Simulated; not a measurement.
# P2Tl2O8, PBE: a self-consistent calculation at fixed positions

Program: an electronic-structure code (development build), plane waves with its own PAW datasets. The cell is strained, with displaced atoms. It was generated, and needn't be a real material.

## Input

Lengths are in Å, energies in eV and positions fractional. Keys for the starting density, mixing and convergence are left out.

```yaml
crystal:
  lattice:
    - [2.625749, 3.878977, 0.099481]
    - [2.74981, -3.962536, -0.021258]
    - [-0.102524, -0.106584, -6.985288]
  atoms:
    - { symbol: P, position: [0.386132, 0.642652, 0.758858] }
    - { symbol: P, position: [0.616422, 0.378587, 0.240839] }
    - { symbol: Tl, position: [0.01171, 0.00432, 0.020568] }
    - { symbol: Tl, position: [0.976356, 0.955925, 0.476176] }
    - { symbol: O, position: [0.716681, 0.775559, 0.745487] }
    - { symbol: O, position: [0.312206, 0.24394, 0.232667] }
    - { symbol: O, position: [0.784501, 0.708999, 0.25535] }
    - { symbol: O, position: [0.258884, 0.272861, 0.733447] }
    - { symbol: O, position: [0.258712, 0.72801, 0.937553] }
    - { symbol: O, position: [0.724412, 0.206009, 0.426854] }
    - { symbol: O, position: [0.775197, 0.247525, 0.068306] }
    - { symbol: O, position: [0.203818, 0.734501, 0.557455] }
kpoints:
  mp_grid: { grid: [4, 4, 3], shift: [0.5, 0.0, 0.5] }
magnetization:
  spin_polarized: false
scf:
  occupations: { method: fermi_dirac }
  lower_state_search: "off"
hamiltonian:
  pseudopotentials: { kind: paw }
  xc: pbe
basis:
  ecutwfc: 420
```

## Result

- Free energy: -28931.1992 eV per cell, -2410.9333 eV per atom (its zero depends on the PAW datasets)
- Energy extrapolated to zero smearing: -28931.1991 eV per cell
- Valence electrons: 84
- k-points at the start of the run: 24
- Spin: not polarised

Electrons near each atom are the smooth valence density's integral over a sphere (radii in Å: P 1.39, Tl 1.40, O 0.95). The spheres may overlap, only waves up to 11 Å⁻¹ are summed, and the values aren't ionic charges.

| Atom | Electrons |
|---|---|
| P 1 | 8.80 |
| P 2 | 9.86 |
| Tl 3 | 11.58 |
| Tl 4 | 12.02 |
| O 5 | 5.99 |
| O 6 | 6.20 |
| O 7 | 6.06 |
| O 8 | 5.72 |
| O 9 | 5.89 |
| O 10 | 5.81 |
| O 11 | 5.86 |
| O 12 | 5.86 |

Long-wave Fourier components of the smooth valence density, as its integral over the cell times exp(-iG·r), in electrons:

| h k l | d, Å | Re | Im |
|---|---|---|---|
| 0 0 1 | 6.981 | 0.08 | -3.65 |
| 0 1 0 | 4.498 | 13.7 | 2.29 |
| 1 0 0 | 4.366 | 13.1 | 1.00 |
| 1 -1 0 | 3.918 | 15.6 | -2.14 |
| 0 1 -1 | 3.793 | 10.0 | -1.11 |
| 1 0 -1 | 3.773 | -11.8 | 0.24 |
| 0 1 1 | 3.769 | -12.2 | -5.09 |
| 1 0 1 | 3.634 | 10.6 | -4.41 |
| 0 0 2 | 3.490 | 5.11 | -1.29 |
| 1 -1 -1 | 3.463 | 9.72 | 3.48 |
| 1 -1 1 | 3.372 | -9.77 | 1.32 |
| 1 0 -2 | 2.784 | 18.4 | 0.54 |
| 0 1 -2 | 2.767 | 17.2 | 1.36 |
| 0 1 2 | 2.748 | 11.6 | 3.21 |

This state isn't known to be the ground state.
